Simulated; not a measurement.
# TeSm2O2, PBEsol +U with spin-orbit coupling: a self-consistent calculation at fixed positions

Program: an electronic-structure code (development build), plane waves with its own PAW datasets. The cell is a known structure type with other elements put in, at an estimated volume. It was generated, and needn't be a real material.

## Input

Lengths are in Å, energies in eV and positions fractional. Keys for the starting density, mixing and convergence are left out.

```yaml
crystal:
  lattice:
    - [0.0, 4.001995, 0.0]
    - [4.001995, 0.0, 0.0]
    - [2.000997, 2.000997, -6.347089]
  atoms:
    - { symbol: Te, position: [0.0, 0.0, 0.0] }
    - { symbol: Sm, position: [0.34138, 0.34138, 0.31724], spin: 5, spin_axis: [0.28794, 0.28794, -0.91334] }
    - { symbol: Sm, position: [0.65862, 0.65862, 0.68276], spin: 5, spin_axis: [0.28794, 0.28794, -0.91334] }
    - { symbol: O, position: [0.25, 0.75, 0.5] }
    - { symbol: O, position: [0.75, 0.25, 0.5] }
kpoints:
  mp_grid: { grid: [5, 5, 3], shift: [0.0, 0.0, 0.0] }
magnetization:
  noncollinear: true
  spin_orbit: true
scf:
  occupations: { method: fermi_dirac }
hamiltonian:
  pseudopotentials: { kind: paw_fr }
  xc: pbesol
  hubbard:
    projectors: all-electron-ortho-atomic
    sites: [{ species: Sm, l: f, u_eff: 5.11 }]
basis:
  ecutwfc: 420
```

## Result

- Free energy: -24338.7096 eV per cell, -4867.7419 eV per atom (its zero depends on the PAW datasets)
- Energy extrapolated to zero smearing: -24338.6765 eV per cell
- Valence electrons: 60
- k-points at the start of the run: 24
- Spin: spinor wavefunctions
- Total spin moment of the cell: about (-3.8, -3.8, -8.3) μB

Electrons near each atom are the smooth valence density's integral over a sphere (radii in Å: Te 1.40, Sm 1.40, O 0.95). The spheres may overlap, only waves up to 11 Å⁻¹ are summed, and the values aren't ionic charges. The spin moments are the program's own, under a smooth weight round each atom that overlaps its neighbours', so an atom can show some of a neighbour's spin and they needn't add up to the total.

| Atom | Electrons | Spin moment (x, y, z), μB |
|---|---|---|
| Te 1 | 14.19 | 0.01, 0.01, 0.03 |
| Sm 2 | 13.67 | -1.83, -1.83, -3.99 |
| Sm 3 | 13.67 | -1.83, -1.83, -3.99 |
| O 4 | 5.70 | -0.04, -0.04, -0.09 |
| O 5 | 5.70 | -0.04, -0.04, -0.09 |

Eigenvalues of the Hubbard occupation matrices (spin and orbital together):

- Sm 2 4f: 0.01 0.01 0.01 0.01 0.01 0.01 0.02 0.03 0.09 0.99 0.99 0.99 1.00 1.00
- Sm 3 4f: 0.01 0.01 0.01 0.01 0.01 0.01 0.02 0.03 0.09 0.99 0.99 0.99 1.00 1.00

Long-wave Fourier components of the smooth valence density, as its integral over the cell times exp(-iG·r), in electrons:

| h k l | d, Å | Re | Im |
|---|---|---|---|
| 0 0 1 | 6.347 | -8.47 | 0.00 |
| 0 0 2 | 3.174 | 7.24 | 0.00 |
| 0 1 -1 | 2.908 | 25.7 | 0.00 |
| 1 0 -1 | 2.908 | 25.7 | 0.00 |
| 0 1 2 | 2.908 | 25.7 | 0.00 |
| 1 0 2 | 2.908 | 25.7 | 0.00 |
| 1 -1 0 | 2.830 | 16.4 | 0.00 |
| 1 1 1 | 2.830 | 16.4 | 0.00 |
| 1 1 0 | 2.585 | 10.2 | 0.00 |
| 1 -1 1 | 2.585 | 10.2 | 0.00 |
| 1 -1 -1 | 2.585 | 10.2 | 0.00 |
| 1 1 2 | 2.585 | 10.2 | 0.00 |
| 0 1 -2 | 2.144 | 3.51 | 0.00 |
| 1 0 -2 | 2.144 | 3.51 | 0.00 |

This state isn't known to be the ground state. An open f shell has many self-consistent states, and a run often ends in a higher one.
